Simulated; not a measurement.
# CaCrSi2O6, PBE +U: a self-consistent calculation at fixed positions

Program: an electronic-structure code (development build), plane waves with its own PAW datasets. The cell is a known structure type with other elements put in, at an estimated volume. It was generated, and needn't be a real material.

## Input

Lengths are in Å, energies in eV and positions fractional. Keys for the starting density, mixing and convergence are left out.

```yaml
crystal:
  lattice:
    - [2.45017531, 4.24382684, 0.0]
    - [-2.45017531, 4.24382684, 0.0]
    - [-2.45017531, 1.41460563, 5.40672757]
  atoms:
    - { symbol: Ca, position: [0.0, 0.0, 0.0] }
    - { symbol: Cr, position: [0.5, 0.0, 0.5], spin: -1.0 }
    - { symbol: Si, position: [0.2395, 0.521, 0.7185] }
    - { symbol: Si, position: [0.7605, 0.479, 0.2815] }
    - { symbol: O, position: [0.508, 0.219, 0.7251] }
    - { symbol: O, position: [0.273, 0.7829, 0.7251] }
    - { symbol: O, position: [0.9441, 0.5479, 0.7251] }
    - { symbol: O, position: [0.492, 0.781, 0.2749] }
    - { symbol: O, position: [0.727, 0.2171, 0.2749] }
    - { symbol: O, position: [0.0559, 0.4521, 0.2749] }
kpoints:
  mp_grid: { grid: [5, 5, 4], shift: [0.0, 0.0, 0.0] }
magnetization:
  spin_polarized: true
scf:
  occupations: { method: fermi_dirac }
hamiltonian:
  pseudopotentials: { kind: paw }
  xc: pbe
  hubbard:
    projectors: all-electron-ortho-atomic
    sites:
      - { species: Cr, l: d, u_eff: 5.29 }
      - { species: O, l: p, u_eff: 0.0 }
    v: [{ species: [Cr, O], l: [d, p], v: 0.37, r_cut: 2.478 }]
total_charge: 1
basis:
  ecutwfc: 420
```

## Result

- Free energy: -9878.8699 eV per cell, -987.8870 eV per atom (its zero depends on the PAW datasets)
- Energy extrapolated to zero smearing: -9878.8699 eV per cell
- Valence electrons: 67
- k-points at the start of the run: 51
- Spin: collinear
- Total spin moment of the cell: about -3.0 μB

Electrons near each atom are the smooth valence density's integral over a sphere (radii in Å: Ca 1.40, Cr 1.40, Si 1.40, O 0.95). The spheres may overlap, only waves up to 11 Å⁻¹ are summed, and the values aren't ionic charges. The spin moments are the program's own, from other spheres that don't overlap.

| Atom | Electrons | Spin moment, μB |
|---|---|---|
| Ca 1 | 8.45 | 0.00 |
| Cr 2 | 13.28 | -2.58 |
| Si 3 | 10.06 | 0.00 |
| Si 4 | 10.06 | 0.00 |
| O 5 | 6.02 | 0.01 |
| O 6 | 6.02 | 0.01 |
| O 7 | 6.02 | 0.01 |
| O 8 | 6.02 | 0.01 |
| O 9 | 6.02 | 0.01 |
| O 10 | 6.02 | 0.01 |

Long-wave Fourier components of the smooth valence density, as its integral over the cell times exp(-iG·r), in electrons:

| h k l | d, Å | Re | Im |
|---|---|---|---|
| 0 0 1 | 5.407 | -10.2 | 0.00 |
| 0 1 1 | 4.106 | -5.69 | 0.00 |
| 1 0 0 | 4.106 | -5.69 | 0.00 |
| 1 1 0 | 4.106 | -5.69 | 0.00 |
| 1 1 1 | 3.760 | 8.19 | 0.00 |
| 0 1 0 | 3.760 | 8.19 | 0.00 |
| 1 0 -1 | 3.760 | 8.19 | 0.00 |
| 0 1 2 | 2.932 | 22.0 | 0.00 |
| 1 0 1 | 2.932 | 22.0 | 0.00 |
| 1 1 -1 | 2.932 | 22.0 | 0.00 |
| 0 0 2 | 2.703 | -12.3 | 0.00 |
| 1 1 2 | 2.577 | 0.20 | 0.00 |
| 0 1 -1 | 2.577 | 0.20 | 0.00 |
| 1 0 -2 | 2.577 | 0.20 | 0.00 |

This state isn't known to be the ground state.
